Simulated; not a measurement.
# Cd4Nd2, r2SCAN: a self-consistent calculation at fixed positions

Program: an electronic-structure code (development build), plane waves with its own PAW datasets. The cell is a known structure type with other elements put in, at an estimated volume. It was generated, and needn't be a real material.

## Input

Lengths are in Å, energies in eV and positions fractional. Keys for the starting density, mixing and convergence are left out.

```yaml
crystal:
  lattice:
    - [2.43204747, 4.21243293, 0.0]
    - [-2.43204647, 4.21243293, 3.57942342]
    - [4.86409394, 0.0, 3.57942342]
  atoms:
    - { symbol: Cd, position: [0.275, 0.3917, 0.0583] }
    - { symbol: Cd, position: [0.775, 0.8917, 0.5583] }
    - { symbol: Cd, position: [0.225, 0.1083, 0.4417] }
    - { symbol: Cd, position: [0.725, 0.6083, 0.9417] }
    - { symbol: Nd, position: [0.0, 0.0, 0.0], spin: 3.0 }
    - { symbol: Nd, position: [0.5, 0.5, 0.5], spin: 3.0 }
kpoints:
  mp_grid: { grid: [5, 4, 4], shift: [0.5, 0.5, 0.5] }
magnetization:
  spin_polarized: true
scf:
  occupations: { method: fermi_dirac, width: 0.071 }
hamiltonian:
  pseudopotentials: { kind: paw }
  xc: r2scan
basis:
  ecutwfc: 500
```

## Result

- Free energy: -47765.4879 eV per cell, -7960.9147 eV per atom (its zero depends on the PAW datasets)
- Energy extrapolated to zero smearing: -47765.4253 eV per cell
- Valence electrons: 108
- k-points at the start of the run: 40
- Spin: collinear
- Total spin moment of the cell: about 7.4 μB

Electrons near each atom are the smooth valence density's integral over a sphere (radii in Å: Cd 1.40, Nd 1.40). The spheres may overlap, only waves up to 11 Å⁻¹ are summed, and the values aren't ionic charges. The spin moments are the program's own, from other spheres that don't overlap.

| Atom | Electrons | Spin moment, μB |
|---|---|---|
| Cd 1 | 18.90 | 0.00 |
| Cd 2 | 18.90 | 0.00 |
| Cd 3 | 18.90 | 0.00 |
| Cd 4 | 18.90 | 0.00 |
| Nd 5 | 11.56 | 3.46 |
| Nd 6 | 11.56 | 3.46 |

Long-wave Fourier components of the smooth valence density, as its integral over the cell times exp(-iG·r), in electrons:

| h k l | d, Å | Re | Im |
|---|---|---|---|
| 1 1 0 | 4.212 | -14.0 | 0.00 |
| 1 0 1 | 4.212 | -14.0 | 0.00 |
| 0 1 -1 | 4.212 | -14.0 | 0.00 |
| 0 1 1 | 3.579 | -41.2 | 0.00 |
| 1 0 -1 | 2.728 | 22.0 | 0.00 |
| 1 1 2 | 2.728 | 22.0 | 0.00 |
| 1 2 1 | 2.728 | 48.9 | 0.00 |
| 1 -1 0 | 2.728 | 48.9 | 0.00 |
| 0 0 2 | 2.728 | 48.9 | 0.00 |
| 0 2 0 | 2.728 | 22.0 | 0.00 |
| 2 1 1 | 2.432 | 55.0 | 0.00 |
| 1 2 -1 | 2.432 | 55.0 | 0.00 |
| 1 -1 2 | 2.432 | 55.0 | 0.00 |
| 2 2 0 | 2.106 | -12.1 | 0.00 |

This state isn't known to be the ground state. An open f shell has many self-consistent states, and a run often ends in a higher one.
